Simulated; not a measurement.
# SbYbPd, PBE: a self-consistent calculation at fixed positions

Program: an electronic-structure code (development build), plane waves with its own PAW datasets. The cell matches entry 7222617 of the Crystallography Open Database, at 0.976 times its volume per atom.

## Input

Lengths are in Å, energies in eV and positions fractional. Keys for the starting density, mixing and convergence are left out.

```yaml
crystal:
  lattice:
    - [0.0, 3.201938, 3.201938]
    - [3.201938, 0.0, 3.201938]
    - [3.201938, 3.201938, 0.0]
  atoms:
    - { symbol: Sb, position: [0.5, 0.5, 0.5] }
    - { symbol: Yb, position: [0.0, 0.0, 0.0] }
    - { symbol: Pd, position: [0.25, 0.25, 0.25] }
kpoints:
  mp_grid: { grid: [5, 5, 5], shift: [0.0, 0.0, 0.0] }
magnetization:
  spin_polarized: false
scf:
  occupations: { method: fermi_dirac, width: 0.0596 }
  lower_state_search: "off"
hamiltonian:
  pseudopotentials: { kind: paw }
  xc: pbe
basis:
  ecutwfc: 420
```

## Result

- Free energy: -27254.8628 eV per cell, -9084.9543 eV per atom (its zero depends on the PAW datasets)
- Energy extrapolated to zero smearing: -27254.8243 eV per cell
- Valence electrons: 57
- k-points at the start of the run: 10
- Spin: not polarised

Electrons near each atom are the smooth valence density's integral over a sphere (radii in Å: Sb 1.40, Yb 1.40, Pd 1.40). The spheres may overlap, only waves up to 11 Å⁻¹ are summed, and the values aren't ionic charges.

| Atom | Electrons |
|---|---|
| Sb 1 | 13.27 |
| Yb 2 | 22.19 |
| Pd 3 | 17.56 |

Long-wave Fourier components of the smooth valence density, as its integral over the cell times exp(-iG·r), in electrons:

| h k l | d, Å | Re | Im |
|---|---|---|---|
| 0 0 1 | 3.697 | 7.94 | -13.4 |
| 0 1 0 | 3.697 | 7.94 | -13.4 |
| 1 0 0 | 3.697 | 7.94 | -13.4 |
| 1 1 1 | 3.697 | 7.94 | 13.4 |
| 0 1 1 | 3.202 | 14.2 | 0.00 |
| 1 0 1 | 3.202 | 14.2 | 0.00 |
| 1 1 0 | 3.202 | 14.2 | 0.00 |
| 0 1 -1 | 2.264 | 28.9 | 0.00 |
| 1 0 -1 | 2.264 | 28.9 | 0.00 |
| 1 1 2 | 2.264 | 28.9 | 0.00 |
| 1 2 1 | 2.264 | 28.9 | 0.00 |
| 1 -1 0 | 2.264 | 28.9 | 0.00 |
| 2 1 1 | 2.264 | 28.9 | 0.00 |
| 0 1 2 | 1.931 | 5.86 | 6.92 |

This state isn't known to be the ground state.
